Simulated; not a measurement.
# Mg2Ti2O6, PBE: a self-consistent calculation at fixed positions

Program: an electronic-structure code (development build), plane waves with its own PAW datasets. The cell is disordered. It was generated, and needn't be a real material.

## Input

Lengths are in Å, energies in eV and positions fractional. Keys for the starting density, mixing and convergence are left out.

```yaml
crystal:
  lattice:
    - [5.214978, 0.285446, 0.34114]
    - [-0.441447, 3.871284, -1.382687]
    - [0.392738, 1.062491, 4.873645]
  atoms:
    - { symbol: Mg, position: [0.727265, 0.843171, 0.566009] }
    - { symbol: Mg, position: [0.542925, 0.293092, 0.348787] }
    - { symbol: Ti, position: [0.898568, 0.707695, 0.024958] }
    - { symbol: Ti, position: [0.226528, 0.789743, 0.525421] }
    - { symbol: O, position: [0.304162, 0.599228, 0.076687] }
    - { symbol: O, position: [0.39616, 0.282961, 0.771302] }
    - { symbol: O, position: [0.592413, 0.094581, 0.941979] }
    - { symbol: O, position: [0.117627, 0.247623, 0.979422] }
    - { symbol: O, position: [0.716932, 0.351852, 0.714446] }
    - { symbol: O, position: [0.972156, 0.162569, 0.320785] }
kpoints:
  mp_grid: { grid: [4, 5, 4], shift: [0.0, 0.0, 0.0] }
magnetization:
  spin_polarized: false
scf:
  occupations: { method: fermi_dirac }
  lower_state_search: "off"
hamiltonian:
  pseudopotentials: { kind: paw }
  xc: pbe
basis:
  ecutwfc: 420
```

## Result

- Free energy: -12235.8348 eV per cell, -1223.5835 eV per atom (its zero depends on the PAW datasets)
- Energy extrapolated to zero smearing: -12235.7434 eV per cell
- Valence electrons: 80
- k-points at the start of the run: 42
- Spin: not polarised

Electrons near each atom are the smooth valence density's integral over a sphere (radii in Å: Mg 1.40, Ti 1.40, O 0.95). The spheres may overlap, only waves up to 11 Å⁻¹ are summed, and the values aren't ionic charges.

| Atom | Electrons |
|---|---|
| Mg 1 | 9.68 |
| Mg 2 | 9.46 |
| Ti 3 | 10.79 |
| Ti 4 | 10.77 |
| O 5 | 5.50 |
| O 6 | 5.59 |
| O 7 | 5.60 |
| O 8 | 5.50 |
| O 9 | 5.65 |
| O 10 | 5.54 |

Long-wave Fourier components of the smooth valence density, as the integral over the cell of the density times exp(-iG·r), in electrons:

| h k l | d, Å | Re | Im |
|---|---|---|---|
| 1 0 0 | 5.163 | -2.54 | 4.19 |
| 0 0 1 | 4.905 | -0.57 | 2.22 |
| 0 1 0 | 4.090 | 1.01 | -1.99 |
| 1 0 1 | 3.845 | 3.81 | -6.33 |
| 0 1 -1 | 3.355 | -5.63 | -5.32 |
| 1 0 -1 | 3.325 | 9.20 | 2.11 |
| 1 -1 0 | 3.300 | 0.51 | -6.96 |
| 1 1 0 | 3.120 | 3.00 | 15.1 |
| 1 -1 1 | 3.022 | 5.45 | 0.31 |
| 0 1 1 | 2.964 | -7.35 | -2.82 |
| 1 1 -1 | 2.642 | -11.0 | 9.86 |
| 1 1 1 | 2.623 | -11.4 | -3.07 |
| 2 0 0 | 2.582 | -4.66 | -2.29 |
| 1 -1 -1 | 2.521 | -0.59 | 1.89 |

This state isn't known to be the ground state.
